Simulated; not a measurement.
# Nb4O5FK, a composed functional: a self-consistent calculation at fixed positions

Program: an electronic-structure code (development build), plane waves with its own PAW datasets. The cell matches entry 1520792 of the Crystallography Open Database, at 1.010 times its volume per atom.

## Input

Lengths are in Å, energies in eV and positions fractional. Keys for the starting density, mixing and convergence are left out.

```yaml
crystal:
  lattice:
    - [4.169185, 0.0, 0.0]
    - [0.0, 4.169185, 0.0]
    - [0.0, 0.0, 8.405599]
  atoms:
    - { symbol: Nb, position: [0.5, 0.0, 0.0] }
    - { symbol: Nb, position: [0.0, 0.5, 0.0] }
    - { symbol: O, position: [0.0, 0.0, 0.0] }
    - { symbol: Nb, position: [0.5, 0.5, 0.2396] }
    - { symbol: Nb, position: [0.5, 0.5, 0.7604] }
    - { symbol: F, position: [0.5, 0.5, 0.5] }
    - { symbol: O, position: [0.0, 0.5, 0.252] }
    - { symbol: O, position: [0.5, 0.0, 0.252] }
    - { symbol: O, position: [0.0, 0.5, 0.748] }
    - { symbol: O, position: [0.5, 0.0, 0.748] }
    - { symbol: K, position: [0.0, 0.0, 0.5] }
kpoints:
  mp_grid: { grid: [4, 4, 2], shift: [0.5, 0.5, 0.0] }
magnetization:
  spin_polarized: false
scf:
  occupations: { method: fermi_dirac }
  lower_state_search: "off"
hamiltonian:
  pseudopotentials: { kind: paw }
  xc: { exchange: r2scan, correlation: pbe }
basis:
  ecutwfc: 500
```

## Result

- Free energy: -23460.0819 eV per cell, -2132.7347 eV per atom (its zero depends on the PAW datasets)
- Energy extrapolated to zero smearing: -23460.0594 eV per cell
- Valence electrons: 98
- k-points at the start of the run: 6
- Spin: not polarised

Electrons near each atom are the smooth valence density's integral over a sphere (radii in Å: Nb 1.40, O 0.95, F 0.96, K 1.40). The spheres may overlap, only waves up to 11 Å⁻¹ are summed, and the values aren't ionic charges.

| Atom | Electrons |
|---|---|
| Nb 1 | 11.73 |
| Nb 2 | 11.73 |
| O 3 | 5.88 |
| Nb 4 | 11.55 |
| Nb 5 | 11.55 |
| F 6 | 6.78 |
| O 7 | 5.79 |
| O 8 | 5.79 |
| O 9 | 5.79 |
| O 10 | 5.79 |
| K 11 | 7.84 |

Long-wave Fourier components of the smooth valence density, as the integral over the cell of the density times exp(-iG·r), in electrons:

| h k l | d, Å | Re | Im |
|---|---|---|---|
| 0 0 1 | 8.406 | 15.7 | 0.00 |
| 0 0 2 | 4.203 | -2.55 | 0.00 |
| 0 1 0 | 4.169 | -12.7 | 0.00 |
| 1 0 0 | 4.169 | -12.7 | 0.00 |
| 0 1 1 | 3.735 | 3.51 | 0.00 |
| 0 1 -1 | 3.735 | 3.51 | 0.00 |
| 1 0 1 | 3.735 | 3.51 | 0.00 |
| 1 0 -1 | 3.735 | 3.51 | 0.00 |
| 0 1 2 | 2.960 | 16.6 | 0.00 |
| 0 1 -2 | 2.960 | 16.6 | 0.00 |
| 1 0 2 | 2.960 | 16.6 | 0.00 |
| 1 0 -2 | 2.960 | 16.6 | 0.00 |
| 1 1 0 | 2.948 | -2.81 | 0.00 |
| 1 -1 0 | 2.948 | -2.81 | 0.00 |

This state isn't known to be the ground state.
